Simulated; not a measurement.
# N6ZrScAl6, r2SCAN: a self-consistent calculation at fixed positions

Program: an electronic-structure code (development build), plane waves with its own PAW datasets. The cell is a crystal's, with a point defect. It was generated, and needn't be a real material.

## Input

Lengths are in Å, energies in eV and positions fractional. Keys for the starting density, mixing and convergence are left out.

```yaml
crystal:
  lattice:
    - [3.43054, -0.008415, -0.00571]
    - [-1.722558, 2.989858, 0.006987]
    - [-0.028551, 0.023856, 17.054503]
  atoms:
    - { symbol: "N", position: [0.250381, 0.649274, 0.252928] }
    - { symbol: "N", position: [0.693787, 0.347488, 0.740892] }
    - { symbol: "N", position: [0.269815, 0.634415, 0.580143] }
    - { symbol: "N", position: [0.695131, 0.377633, 0.094788] }
    - { symbol: "N", position: [0.377008, 0.701892, 0.916772] }
    - { symbol: "N", position: [0.603582, 0.329066, 0.420453] }
    - { symbol: Zr, position: [0.974759, 0.025308, 0.001082] }
    - { symbol: Sc, position: [0.001205, 0.012427, 0.501125] }
    - { symbol: Al, position: [0.350312, 0.723348, 0.134875] }
    - { symbol: Al, position: [0.567173, 0.307353, 0.62502] }
    - { symbol: Al, position: [0.232913, 0.645456, 0.384868] }
    - { symbol: Al, position: [0.654584, 0.350702, 0.867294] }
    - { symbol: Al, position: [0.336841, 0.675079, 0.737025] }
    - { symbol: Al, position: [0.666048, 0.383591, 0.241496] }
kpoints:
  mp_grid: { grid: [6, 6, 1], shift: [0.0, 0.5, 0.5] }
magnetization:
  spin_polarized: false
scf:
  occupations: { method: fermi_dirac }
  lower_state_search: "off"
hamiltonian:
  pseudopotentials: { kind: paw }
  xc: r2scan
basis:
  ecutwfc: 500
```

## Result

- Free energy: -11893.5714 eV per cell, -849.5408 eV per atom (its zero depends on the PAW datasets)
- Energy extrapolated to zero smearing: -11893.4674 eV per cell
- Valence electrons: 71
- k-points at the start of the run: 18
- Spin: not polarised

Electrons near each atom are the smooth valence density's integral over a sphere (radii in Å: N 1.02, Zr 1.40, Sc 1.40, Al 1.40). The spheres may overlap, only waves up to 11 Å⁻¹ are summed, and the values aren't ionic charges.

| Atom | Electrons |
|---|---|
| N 1 | 5.05 |
| N 2 | 5.03 |
| N 3 | 4.85 |
| N 4 | 4.84 |
| N 5 | 4.84 |
| N 6 | 4.89 |
| Zr 7 | 10.07 |
| Sc 8 | 9.85 |
| Al 9 | 2.64 |
| Al 10 | 2.61 |
| Al 11 | 2.46 |
| Al 12 | 2.26 |
| Al 13 | 2.66 |
| Al 14 | 2.83 |

Long-wave Fourier components of the smooth valence density, as its integral over the cell times exp(-iG·r), in electrons:

| h k l | d, Å | Re | Im |
|---|---|---|---|
| 0 0 1 | 17.054 | -0.16 | -0.19 |
| 0 0 2 | 8.527 | 15.7 | -1.66 |
| 0 0 3 | 5.685 | -0.69 | 0.02 |
| 0 0 4 | 4.264 | 13.3 | 2.12 |
| 0 0 5 | 3.411 | -2.07 | 0.80 |
| 0 1 0 | 2.986 | -0.65 | -0.85 |
| 1 -1 0 | 2.981 | 0.19 | 0.30 |
| 1 0 0 | 2.968 | 2.84 | -0.15 |
| 0 1 1 | 2.942 | 0.58 | 1.74 |
| 0 1 -1 | 2.939 | -0.11 | 0.34 |
| 1 -1 -1 | 2.938 | 0.43 | 2.09 |
| 1 -1 1 | 2.934 | -1.76 | 2.62 |
| 1 0 -1 | 2.925 | 0.21 | 3.87 |
| 1 0 1 | 2.924 | -2.04 | 1.90 |

This state isn't known to be the ground state.
